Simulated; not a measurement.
# CaBi, r2SCAN: a self-consistent calculation at fixed positions

Program: an electronic-structure code (development build), plane waves with its own PAW datasets. The cell is a known structure type with other elements put in, then strained and with its atoms displaced. It was generated, and needn't be a real material.

## Input

Lengths are in Å, energies in eV and positions fractional. Keys for the starting density, mixing and convergence are left out.

```yaml
crystal:
  lattice:
    - [3.892288, 0.000456, -0.023152]
    - [0.000456, 3.777082, -0.037304]
    - [-0.023152, -0.037304, 3.786596]
  atoms:
    - { symbol: Ca, position: [0.027862, 0.995254, 0.994014] }
    - { symbol: Bi, position: [0.495951, 0.52641, 0.476619] }
kpoints:
  mp_grid: { grid: [5, 5, 5], shift: [0.5, 0.5, 0.5] }
magnetization:
  spin_polarized: false
scf:
  occupations: { method: fermi_dirac }
  lower_state_search: "off"
hamiltonian:
  pseudopotentials: { kind: paw }
  xc: r2scan
basis:
  ecutwfc: 500
```

## Result

- Free energy: -14234.0805 eV per cell, -7117.0403 eV per atom (its zero depends on the PAW datasets)
- Energy extrapolated to zero smearing: -14234.0530 eV per cell
- Valence electrons: 25
- k-points at the start of the run: 63
- Spin: not polarised

Electrons near each atom are the smooth valence density's integral over a sphere (radii in Å: Ca 1.40, Bi 1.40). The spheres may overlap, only waves up to 11 Å⁻¹ are summed, and the values aren't ionic charges.

| Atom | Electrons |
|---|---|
| Ca 1 | 8.46 |
| Bi 2 | 13.00 |

Long-wave Fourier components of the smooth valence density, as its integral over the cell times exp(-iG·r), in electrons:

| h k l | d, Å | Re | Im |
|---|---|---|---|
| 1 0 0 | 3.892 | -3.45 | -1.44 |
| 0 0 1 | 3.786 | -3.17 | -1.21 |
| 0 1 0 | 3.776 | -3.14 | 1.84 |
| 1 0 -1 | 2.730 | 12.0 | -1.94 |
| 1 1 0 | 2.710 | 12.0 | -1.72 |
| 1 -1 0 | 2.710 | 11.9 | 0.28 |
| 0 1 -1 | 2.700 | 11.7 | -2.19 |
| 1 0 1 | 2.698 | 11.9 | 0.49 |
| 0 1 1 | 2.648 | 11.8 | 0.21 |
| 1 1 -1 | 2.228 | -0.86 | 0.71 |
| 1 -1 1 | 2.210 | -0.72 | -2.39 |
| 1 -1 -1 | 2.198 | -1.05 | -1.21 |
| 1 1 1 | 2.181 | -0.93 | -0.47 |
| 2 0 0 | 1.946 | 7.25 | -0.96 |

This state isn't known to be the ground state.
